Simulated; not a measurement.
# Fe2O2Br2, PBE: a self-consistent calculation at fixed positions

Program: an electronic-structure code (development build), plane waves with its own PAW datasets. The cell is a known structure type with other elements put in, at an estimated volume. It was generated, and needn't be a real material.

## Input

Lengths are in Å, energies in eV and positions fractional. Keys for the starting density, mixing and convergence are left out.

```yaml
crystal:
  lattice:
    - [3.75278201, 0.0, 0.0]
    - [0.0, 3.45549232, 0.0]
    - [0.0, 0.0, 8.45193359]
  atoms:
    - { symbol: Fe, position: [0.25, 0.75, 0.1108] }
    - { symbol: Fe, position: [0.75, 0.25, 0.8892] }
    - { symbol: O, position: [0.25, 0.25, 0.945] }
    - { symbol: O, position: [0.75, 0.75, 0.055] }
    - { symbol: Br, position: [0.25, 0.25, 0.328] }
    - { symbol: Br, position: [0.75, 0.75, 0.672] }
kpoints:
  mp_grid: { grid: [5, 5, 2], shift: [0.5, 0.0, 0.0] }
magnetization:
  spin_polarized: false
scf:
  occupations: { method: fermi_dirac, width: 0.0102 }
  lower_state_search: "off"
hamiltonian:
  pseudopotentials: { kind: paw }
  xc: pbe
basis:
  ecutwfc: 420
```

## Result

- Free energy: -15660.2776 eV per cell, -2610.0463 eV per atom (its zero depends on the PAW datasets)
- Energy extrapolated to zero smearing: -15660.2739 eV per cell
- Valence electrons: 58
- k-points at the start of the run: 18
- Spin: not polarised

Electrons near each atom are the smooth valence density's integral over a sphere (radii in Å: Fe 1.40, O 0.95, Br 1.40). The spheres may overlap, only waves up to 11 Å⁻¹ are summed, and the values aren't ionic charges.

| Atom | Electrons |
|---|---|
| Fe 1 | 15.75 |
| Fe 2 | 15.75 |
| O 3 | 5.59 |
| O 4 | 5.59 |
| Br 5 | 6.01 |
| Br 6 | 6.01 |

Long-wave Fourier components of the smooth valence density, as its integral over the cell times exp(-iG·r), in electrons:

| h k l | d, Å | Re | Im |
|---|---|---|---|
| 0 0 1 | 8.452 | 28.2 | 0.00 |
| 0 0 2 | 4.226 | 7.53 | 0.00 |
| 1 0 1 | 3.430 | -18.4 | 0.00 |
| 1 0 -1 | 3.430 | 18.4 | 0.00 |
| 0 1 1 | 3.199 | 12.5 | 0.00 |
| 0 1 -1 | 3.199 | -12.5 | 0.00 |
| 0 0 3 | 2.817 | -1.59 | 0.00 |
| 1 0 2 | 2.806 | -12.1 | 0.00 |
| 1 0 -2 | 2.806 | 12.1 | 0.00 |
| 0 1 2 | 2.675 | 29.6 | 0.00 |
| 0 1 -2 | 2.675 | -29.6 | 0.00 |
| 1 1 0 | 2.542 | 8.81 | 0.00 |
| 1 -1 0 | 2.542 | -8.81 | 0.00 |
| 1 1 1 | 2.434 | 9.76 | 0.00 |

This state isn't known to be the ground state.
